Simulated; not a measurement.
# Co6W, LDA with spin-orbit coupling: a self-consistent calculation at fixed positions

Program: an electronic-structure code (development build), plane waves with its own PAW datasets. The cell is a crystal's, with a point defect. It was generated, and needn't be a real material.

## Input

Lengths are in Å, energies in eV and positions fractional. Keys for the starting density, mixing and convergence are left out.

```yaml
crystal:
  lattice:
    - [2.54841, 4.525852, -0.006842]
    - [-2.410014, 4.445949, -0.046462]
    - [0.031882, -0.024764, 4.382384]
  atoms:
    - { symbol: Co, position: [0.836934, 0.829839, 0.249716], spin: 3, spin_axis: [0.00727, -0.00565, 0.99996] }
    - { symbol: Co, position: [0.165833, 0.660693, 0.735471], spin: 3, spin_axis: [0.00727, -0.00565, 0.99996] }
    - { symbol: Co, position: [0.31813, 0.851227, 0.233059], spin: 3, spin_axis: [0.00727, -0.00565, 0.99996] }
    - { symbol: Co, position: [0.16079, 0.188678, 0.734242], spin: 3, spin_axis: [0.00727, -0.00565, 0.99996] }
    - { symbol: Co, position: [0.82438, 0.322129, 0.256399], spin: 3, spin_axis: [0.00727, -0.00565, 0.99996] }
    - { symbol: Co, position: [0.66824, 0.172271, 0.759746], spin: 3, spin_axis: [0.00727, -0.00565, 0.99996] }
    - { symbol: W, position: [0.65472, 0.684029, 0.767934], spin: 1, spin_axis: [0.00727, -0.00565, 0.99996] }
kpoints:
  mp_grid: { grid: [4, 4, 4], shift: [0.0, 0.0, 0.0] }
magnetization:
  noncollinear: true
  spin_orbit: true
scf:
  occupations: { method: fermi_dirac, width: 0.0213 }
hamiltonian:
  pseudopotentials: { kind: paw_fr }
  xc: lda
basis:
  ecutwfc: 420
```

## Result

- Free energy: -40527.3793 eV per cell, -5789.6256 eV per atom (its zero depends on the PAW datasets)
- Energy extrapolated to zero smearing: -40527.3722 eV per cell
- Valence electrons: 116
- k-points at the start of the run: 64
- Spin: spinor wavefunctions
- Total spin moment of the cell: about (-5.5, -5.3, 0.3) μB

Electrons near each atom are the smooth valence density's integral over a sphere (radii in Å: Co 1.39, W 1.40). The spheres may overlap, only waves up to 11 Å⁻¹ are summed, and the values aren't ionic charges. The spin moments are the program's own, under a smooth weight round each atom that overlaps its neighbours', so an atom can show some of a neighbour's spin and they needn't add up to the total.

| Atom | Electrons | Spin moment (x, y, z), μB |
|---|---|---|
| Co 1 | 16.68 | -1.00, -0.96, 0.05 |
| Co 2 | 16.75 | -0.96, -0.92, 0.06 |
| Co 3 | 16.70 | -0.99, -0.96, 0.07 |
| Co 4 | 16.85 | -0.80, -0.78, 0.05 |
| Co 5 | 16.72 | -1.05, -1.01, 0.06 |
| Co 6 | 16.85 | -0.86, -0.83, 0.05 |
| W 7 | 12.64 | 0.21, 0.20, -0.01 |

Long-wave Fourier components of the smooth valence density, as its integral over the cell times exp(-iG·r), in electrons:

| h k l | d, Å | Re | Im |
|---|---|---|---|
| 1 1 0 | 4.484 | 9.33 | -6.97 |
| 1 0 0 | 4.397 | 10.3 | 8.29 |
| 0 0 1 | 4.382 | 0.27 | 9.95 |
| 0 1 0 | 4.281 | 9.73 | 6.43 |
| 1 1 -1 | 3.153 | 16.1 | 5.37 |
| 1 0 1 | 3.116 | 12.2 | -2.62 |
| 1 1 1 | 3.115 | -15.0 | -7.00 |
| 0 1 -1 | 3.092 | -14.1 | 8.95 |
| 1 0 -1 | 3.092 | -18.1 | 6.15 |
| 0 1 1 | 3.033 | 16.4 | -5.13 |
| 2 1 0 | 2.596 | -17.1 | 3.65 |
| 1 2 0 | 2.525 | -16.4 | -3.88 |
| 1 -1 0 | 2.478 | -16.7 | 0.43 |
| 2 2 0 | 2.242 | -29.3 | 4.19 |

This state isn't known to be the ground state.
